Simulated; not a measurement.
# Tl2Se4Al2, r2SCAN: a self-consistent calculation at fixed positions

Program: an electronic-structure code (development build), plane waves with its own PAW datasets. The cell is disordered. It was generated, and needn't be a real material.

## Input

Lengths are in Å, energies in eV and positions fractional. Keys for the starting density, mixing and convergence are left out.

```yaml
crystal:
  lattice:
    - [7.72032, 0.333261, 0.355403]
    - [0.38164, 5.83896, 1.443506]
    - [-0.64096, -0.478326, 5.042264]
  atoms:
    - { symbol: Tl, position: [0.842284, 0.089902, 0.35724] }
    - { symbol: Tl, position: [0.116624, 0.167089, 0.879407] }
    - { symbol: Se, position: [0.343367, 0.454018, 0.22899] }
    - { symbol: Se, position: [0.770191, 0.760261, 0.873945] }
    - { symbol: Se, position: [0.308259, 0.728943, 0.680597] }
    - { symbol: Se, position: [0.981723, 0.564558, 0.396951] }
    - { symbol: Al, position: [0.598427, 0.337058, 0.83413] }
    - { symbol: Al, position: [0.477152, 0.915941, 0.19723] }
kpoints:
  mp_grid: { grid: [3, 3, 4], shift: [0.5, 0.5, 0.5] }
magnetization:
  spin_polarized: false
scf:
  occupations: { method: fermi_dirac }
  lower_state_search: "off"
hamiltonian:
  pseudopotentials: { kind: paw }
  xc: r2scan
basis:
  ecutwfc: 500
```

## Result

- Free energy: -45908.2853 eV per cell, -5738.5357 eV per atom (its zero depends on the PAW datasets)
- Energy extrapolated to zero smearing: -45908.2038 eV per cell
- Valence electrons: 96
- k-points at the start of the run: 18
- Spin: not polarised

Electrons near each atom are the smooth valence density's integral over a sphere (radii in Å: Tl 1.40, Se 1.40, Al 1.40). The spheres may overlap, only waves up to 11 Å⁻¹ are summed, and the values aren't ionic charges.

| Atom | Electrons |
|---|---|
| Tl 1 | 11.20 |
| Tl 2 | 11.18 |
| Se 3 | 14.75 |
| Se 4 | 14.74 |
| Se 5 | 14.76 |
| Se 6 | 14.70 |
| Al 7 | 1.56 |
| Al 8 | 1.55 |

Long-wave Fourier components of the smooth valence density, as the integral over the cell of the density times exp(-iG·r), in electrons:

| h k l | d, Å | Re | Im |
|---|---|---|---|
| 1 0 0 | 7.644 | 14.0 | -6.92 |
| 0 1 0 | 5.919 | -12.8 | 14.4 |
| 0 0 1 | 5.030 | -2.96 | -0.71 |
| 1 1 0 | 5.003 | -2.05 | 10.5 |
| 1 0 -1 | 4.413 | -8.80 | 5.27 |
| 1 -1 0 | 4.412 | 8.02 | 18.8 |
| 0 1 1 | 4.151 | -10.8 | 10.3 |
| 1 0 1 | 4.019 | -5.59 | 0.02 |
| 2 0 0 | 3.822 | -15.2 | 24.4 |
| 1 1 1 | 3.658 | 12.6 | -6.48 |
| 1 -1 -1 | 3.637 | 22.9 | -2.66 |
| 0 1 -1 | 3.579 | 24.8 | -17.1 |
| 1 1 -1 | 3.446 | -30.4 | -5.89 |
| 2 1 0 | 3.418 | -19.8 | -24.1 |

This state isn't known to be the ground state.
